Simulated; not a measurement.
# GdB6, a composed functional: a self-consistent calculation at fixed positions

Program: an electronic-structure code (development build), plane waves with its own PAW datasets. The cell is a known structure type with other elements put in, at an estimated volume. It was generated, and needn't be a real material.

## Input

Lengths are in Å, energies in eV and positions fractional. Keys for the starting density, mixing and convergence are left out.

```yaml
crystal:
  lattice:
    - [4.08828425, 0.0, 0.0]
    - [0.0, 4.08828425, 0.0]
    - [0.0, 0.0, 4.08828425]
  atoms:
    - { symbol: Gd, position: [0.5, 0.5, 0.5] }
    - { symbol: B, position: [0.0, 0.0, 0.3009] }
    - { symbol: B, position: [0.0, 0.0, 0.6991] }
    - { symbol: B, position: [0.3009, 0.0, 0.0] }
    - { symbol: B, position: [0.6991, 0.0, 0.0] }
    - { symbol: B, position: [0.0, 0.3009, 0.0] }
    - { symbol: B, position: [0.0, 0.6991, 0.0] }
kpoints:
  mp_grid: { grid: [5, 5, 5], shift: [0.0, 0.0, 0.0] }
magnetization:
  spin_polarized: false
scf:
  occupations: { method: fermi_dirac }
  lower_state_search: "off"
hamiltonian:
  pseudopotentials: { kind: paw }
  xc: { exchange: { pbe: 0.76, slater: 0.24 }, correlation: pbesol }
basis:
  ecutwfc: 420
```

## Result

- Free energy: -10198.7276 eV per cell, -1456.9611 eV per atom (its zero depends on the PAW datasets)
- Energy extrapolated to zero smearing: -10198.3079 eV per cell
- Valence electrons: 36
- k-points at the start of the run: 10
- Spin: not polarised

Electrons near each atom are the smooth valence density's integral over a sphere (radii in Å: Gd 1.40, B 1.15). The spheres may overlap, only waves up to 11 Å⁻¹ are summed, and the values aren't ionic charges.

| Atom | Electrons |
|---|---|
| Gd 1 | 15.80 |
| B 2 | 3.67 |
| B 3 | 3.67 |
| B 4 | 3.67 |
| B 5 | 3.67 |
| B 6 | 3.67 |
| B 7 | 3.67 |

Long-wave Fourier components of the smooth valence density, as its integral over the cell times exp(-iG·r), in electrons:

| h k l | d, Å | Re | Im |
|---|---|---|---|
| 0 0 1 | 4.088 | -6.20 | 0.00 |
| 0 1 0 | 4.088 | -6.20 | 0.00 |
| 1 0 0 | 4.088 | -6.20 | 0.00 |
| 0 1 1 | 2.891 | 11.2 | 0.00 |
| 0 1 -1 | 2.891 | 11.2 | 0.00 |
| 1 0 1 | 2.891 | 11.2 | 0.00 |
| 1 0 -1 | 2.891 | 11.2 | 0.00 |
| 1 1 0 | 2.891 | 11.2 | 0.00 |
| 1 -1 0 | 2.891 | 11.2 | 0.00 |
| 1 1 1 | 2.360 | -10.1 | 0.00 |
| 1 1 -1 | 2.360 | -10.1 | 0.00 |
| 1 -1 1 | 2.360 | -10.1 | 0.00 |
| 1 -1 -1 | 2.360 | -10.1 | 0.00 |
| 0 0 2 | 2.044 | 8.32 | 0.00 |

This state isn't known to be the ground state.
